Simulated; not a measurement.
# Te4Se2La2, HSE06: a self-consistent calculation at fixed positions

Program: an electronic-structure code (development build), plane waves with its own PAW datasets. The cell is strained, with displaced atoms. It was generated, and needn't be a real material.

## Input

Lengths are in Å, energies in eV and positions fractional. Keys for the starting density, mixing and convergence are left out.

```yaml
crystal:
  lattice:
    - [4.388426, 0.015564, 0.018723]
    - [2.148196, -12.575108, 0.008717]
    - [-0.018775, -0.000219, -4.292535]
  atoms:
    - { symbol: Te, position: [0.923463, 0.13095, 0.743998] }
    - { symbol: Te, position: [0.063913, 0.855994, 0.262201] }
    - { symbol: Te, position: [0.559049, 0.854735, 0.754167] }
    - { symbol: Te, position: [0.40539, 0.150079, 0.244306] }
    - { symbol: Se, position: [0.262286, 0.39721, 0.750454] }
    - { symbol: Se, position: [0.713234, 0.605268, 0.236676] }
    - { symbol: La, position: [0.151178, 0.643819, 0.72525] }
    - { symbol: La, position: [0.816706, 0.351077, 0.25661] }
kpoints:
  mp_grid: { grid: [3, 1, 3], shift: [0, 0, 0] }
magnetization:
  spin_polarized: false
scf:
  occupations: { method: fermi_dirac }
hamiltonian:
  pseudopotentials: { kind: paw }
  xc: hse06
basis:
  ecutwfc: 420
```

## Result

The hybrid ran on the mesh above. Its free energy and density were then corrected to a 4×2×4 mesh, by adding the change that a PBE run showed between the two meshes.

- Free energy: -51398.0363 eV per cell, -6424.7545 eV per atom (its zero depends on the PAW datasets)
- Valence electrons: 118
- k-points at the start of the run: 5
- Spin: not polarised

Electrons near each atom are the smooth valence density's integral over a sphere (radii in Å: Te 1.40, Se 1.40, La 1.40). The spheres may overlap, only waves up to 11 Å⁻¹ are summed, and the values aren't ionic charges.

| Atom | Electrons |
|---|---|
| Te 1 | 14.01 |
| Te 2 | 14.03 |
| Te 3 | 14.04 |
| Te 4 | 14.05 |
| Se 5 | 15.12 |
| Se 6 | 15.12 |
| La 7 | 8.10 |
| La 8 | 8.08 |

Long-wave Fourier components of the smooth valence density, as the integral over the cell of the density times exp(-iG·r), in electrons:

| h k l | d, Å | Re | Im |
|---|---|---|---|
| 0 1 0 | 12.583 | 1.33 | 0.54 |
| 0 2 0 | 6.291 | -8.94 | -0.39 |
| 1 0 0 | 4.328 | 2.81 | -1.19 |
| 1 1 0 | 4.318 | -7.54 | -0.61 |
| 0 0 1 | 4.292 | -0.75 | -0.01 |
| 0 3 0 | 4.194 | -20.7 | -1.13 |
| 0 1 1 | 4.063 | 4.67 | 0.38 |
| 0 1 -1 | 4.062 | -5.82 | -1.11 |
| 1 -1 0 | 3.900 | 9.34 | 0.12 |
| 1 2 0 | 3.877 | 14.1 | 0.38 |
| 0 2 1 | 3.546 | -12.6 | 2.16 |
| 0 2 -1 | 3.546 | 13.7 | -3.89 |
| 1 -2 0 | 3.319 | -14.1 | 0.80 |
| 1 3 0 | 3.296 | -13.0 | -1.05 |

This state isn't known to be the ground state.
